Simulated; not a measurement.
# NbRu, r2SCAN +U: a self-consistent calculation at fixed positions

Program: an electronic-structure code (development build), plane waves with its own PAW datasets. The cell is a known structure type with other elements put in, at an estimated volume. It was generated, and needn't be a real material.

## Input

Lengths are in Å, energies in eV and positions fractional. Keys for the starting density, mixing and convergence are left out.

```yaml
crystal:
  lattice:
    - [3.092175, 0.0, 0.0]
    - [0.0, 3.092175, 0.0]
    - [0.0, 0.0, 3.092175]
  atoms:
    - { symbol: Nb, position: [0.5, 0.5, 0.5] }
    - { symbol: Ru, position: [0.0, 0.0, 0.0] }
kpoints:
  mp_grid: { grid: [6, 6, 6], shift: [0.5, 0.5, 0.5] }
magnetization:
  spin_polarized: false
scf:
  occupations: { method: fermi_dirac }
  lower_state_search: "off"
hamiltonian:
  pseudopotentials: { kind: paw }
  xc: r2scan
  hubbard:
    projectors: all-electron-ortho-atomic
    sites:
      - { species: Nb, l: d, u_eff: 3.27 }
      - { species: Ru, l: d, u_eff: 1.21 }
basis:
  ecutwfc: 500
```

## Result

- Free energy: -10449.5895 eV per cell, -5224.7948 eV per atom (its zero depends on the PAW datasets)
- Energy extrapolated to zero smearing: -10449.5604 eV per cell
- Valence electrons: 29
- k-points at the start of the run: 10
- Spin: not polarised

Electrons near each atom are the smooth valence density's integral over a sphere (radii in Å: Nb 1.40, Ru 1.40). The spheres may overlap, only waves up to 11 Å⁻¹ are summed, and the values aren't ionic charges.

| Atom | Electrons |
|---|---|
| Nb 1 | 11.59 |
| Ru 2 | 15.58 |

Eigenvalues of the Hubbard occupation matrices (for one spin):

- Nb 1 4d: 0.39 0.39 0.39 0.44 0.44
- Ru 2 4d: 0.63 0.63 0.81 0.81 0.81

Long-wave Fourier components of the smooth valence density, as its integral over the cell times exp(-iG·r), in electrons:

| h k l | d, Å | Re | Im |
|---|---|---|---|
| 0 0 1 | 3.092 | 2.99 | 0.00 |
| 0 1 0 | 3.092 | 2.99 | 0.00 |
| 1 0 0 | 3.092 | 2.99 | 0.00 |
| 0 1 1 | 2.187 | 10.9 | 0.00 |
| 0 1 -1 | 2.187 | 10.9 | 0.00 |
| 1 0 1 | 2.187 | 10.9 | 0.00 |
| 1 0 -1 | 2.187 | 10.9 | 0.00 |
| 1 1 0 | 2.187 | 10.9 | 0.00 |
| 1 -1 0 | 2.187 | 10.9 | 0.00 |
| 1 1 1 | 1.785 | 1.75 | 0.00 |
| 1 1 -1 | 1.785 | 1.75 | 0.00 |
| 1 -1 1 | 1.785 | 1.75 | 0.00 |
| 1 -1 -1 | 1.785 | 1.75 | 0.00 |
| 0 0 2 | 1.546 | 5.34 | 0.00 |

This state isn't known to be the ground state.
